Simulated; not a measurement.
# PrC2, PBE: a self-consistent calculation at fixed positions

Program: an electronic-structure code (development build), plane waves with its own PAW datasets. The cell is a known structure type with other elements put in, then strained and with its atoms displaced. It was generated, and needn't be a real material.

## Input

Lengths are in Å, energies in eV and positions fractional. Keys for the starting density, mixing and convergence are left out.

```yaml
crystal:
  lattice:
    - [-0.032019, 3.960945, 0.018172]
    - [3.933581, -0.032019, -0.05041]
    - [1.992888, 1.949284, -3.234257]
  atoms:
    - { symbol: Pr, position: [0.008487, 0.98485, 0.014329] }
    - { symbol: C, position: [0.393234, 0.394215, 0.190244] }
    - { symbol: C, position: [0.596865, 0.591729, 0.806494] }
kpoints:
  mp_grid: { grid: [5, 5, 6], shift: [0.0, 0.0, 0.5] }
magnetization:
  spin_polarized: true
scf:
  occupations: { method: fermi_dirac, width: 0.1214 }
hamiltonian:
  pseudopotentials: { kind: paw }
  xc: pbe
basis:
  ecutwfc: 420
```

## Result

- Free energy: -7436.8103 eV per cell, -2478.9368 eV per atom (its zero depends on the PAW datasets)
- Energy extrapolated to zero smearing: -7436.6808 eV per cell
- Valence electrons: 21
- k-points at the start of the run: 75
- Spin: collinear
- Total spin moment of the cell: about 2.3 μB

Electrons near each atom are the smooth valence density's integral over a sphere (radii in Å: Pr 1.40, C 1.06). The spheres may overlap, only waves up to 11 Å⁻¹ are summed, and the values aren't ionic charges. The spin moments are the program's own, from other spheres that don't overlap.

| Atom | Electrons | Spin moment, μB |
|---|---|---|
| Pr 1 | 10.39 | 2.04 |
| C 2 | 4.32 | 0.00 |
| C 3 | 4.33 | 0.00 |

Long-wave Fourier components of the smooth valence density, as its integral over the cell times exp(-iG·r), in electrons:

| h k l | d, Å | Re | Im |
|---|---|---|---|
| 0 1 1 | 3.394 | 2.14 | -0.21 |
| 1 0 0 | 3.386 | 2.30 | -0.49 |
| 1 0 1 | 3.359 | 1.97 | -1.12 |
| 0 1 0 | 3.317 | 2.13 | 0.42 |
| 0 0 1 | 3.217 | 7.72 | -0.54 |
| 1 -1 0 | 2.813 | 9.63 | -0.82 |
| 1 1 1 | 2.768 | 9.43 | 0.14 |
| 1 -1 -1 | 2.144 | 3.94 | -0.20 |
| 1 1 2 | 2.111 | 3.96 | -0.29 |
| 1 -1 1 | 2.092 | 3.75 | -0.67 |
| 1 1 0 | 2.086 | 3.60 | 0.17 |
| 2 0 1 | 1.980 | 4.76 | -0.28 |
| 0 2 1 | 1.966 | 4.70 | 0.47 |
| 0 1 2 | 1.904 | 2.49 | -0.15 |

This state isn't known to be the ground state. An open f shell has many self-consistent states, and a run often ends in a higher one.
